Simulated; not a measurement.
# TeClSe3Ni3, PBE +U: a self-consistent calculation at fixed positions

Program: an electronic-structure code (development build), plane waves with its own PAW datasets. The cell is a known structure type with other elements put in, at an estimated volume. It was generated, and needn't be a real material.

## Input

Lengths are in Å, energies in eV and positions fractional. Keys for the starting density, mixing and convergence are left out.

```yaml
crystal:
  lattice:
    - [3.72711119, 2.15185138, 3.51090754]
    - [-3.72711119, 2.15185138, 3.51090754]
    - [0.0, -4.30370177, 3.51090754]
  atoms:
    - { symbol: Te, position: [0.25, 0.25, 0.25] }
    - { symbol: Cl, position: [0.5705, 0.5705, 0.5705] }
    - { symbol: Se, position: [0.97437, 0.46562, 0.97437] }
    - { symbol: Se, position: [0.97437, 0.97437, 0.46562] }
    - { symbol: Se, position: [0.46562, 0.97437, 0.97437] }
    - { symbol: Ni, position: [0.76984, 0.19811, 0.76984] }
    - { symbol: Ni, position: [0.76984, 0.76984, 0.19811] }
    - { symbol: Ni, position: [0.19811, 0.76984, 0.76984] }
kpoints:
  mp_grid: { grid: [3, 3, 3], shift: [0.5, 0.5, 0.5] }
magnetization:
  spin_polarized: false
scf:
  occupations: { method: gaussian, width: 0.0209 }
hamiltonian:
  pseudopotentials: { kind: paw }
  xc: pbe
  hubbard:
    projectors: all-electron-ortho-atomic
    sites: [{ species: Ni, l: d, u: 3.79, j: 0.53 }]
basis:
  ecutwfc: 420
```

## Result

- Free energy: -41981.2091 eV per cell, -5247.6511 eV per atom (its zero depends on the PAW datasets)
- Energy extrapolated to zero smearing: -41981.2079 eV per cell
- Valence electrons: 125
- k-points at the start of the run: 6
- Spin: not polarised

Electrons near each atom are the smooth valence density's integral over a sphere (radii in Å: Te 1.40, Cl 1.28, Se 1.40, Ni 1.38). The spheres may overlap, only waves up to 11 Å⁻¹ are summed, and the values aren't ionic charges.

| Atom | Electrons |
|---|---|
| Te 1 | 14.27 |
| Cl 2 | 6.19 |
| Se 3 | 15.25 |
| Se 4 | 15.25 |
| Se 5 | 15.25 |
| Ni 6 | 17.67 |
| Ni 7 | 17.67 |
| Ni 8 | 17.67 |

Eigenvalues of the Hubbard occupation matrices (for one spin):

- Ni 6 3d: 0.81 0.87 0.90 0.96 0.96
- Ni 7 3d: 0.81 0.87 0.90 0.96 0.96
- Ni 8 3d: 0.81 0.87 0.90 0.96 0.96

Long-wave Fourier components of the smooth valence density, as its integral over the cell times exp(-iG·r), in electrons:

| h k l | d, Å | Re | Im |
|---|---|---|---|
| 0 0 1 | 5.504 | 18.2 | 7.79 |
| 0 1 0 | 5.504 | 18.2 | 7.79 |
| 1 0 0 | 5.504 | 18.2 | 7.79 |
| 0 1 1 | 4.081 | -4.79 | 0.91 |
| 1 0 1 | 4.081 | -4.79 | 0.91 |
| 1 1 0 | 4.081 | -4.79 | 0.91 |
| 1 -1 0 | 3.727 | -8.73 | 0.00 |
| 0 1 -1 | 3.727 | -8.73 | 0.00 |
| 1 0 -1 | 3.727 | -8.73 | 0.00 |
| 1 1 1 | 3.511 | -35.0 | 39.9 |
| 1 1 -1 | 3.086 | -34.5 | -51.7 |
| 1 -1 1 | 3.086 | -34.5 | -51.7 |
| 1 -1 -1 | 3.086 | -34.5 | 51.7 |
| 0 0 2 | 2.752 | -13.7 | 6.88 |

This state isn't known to be the ground state.
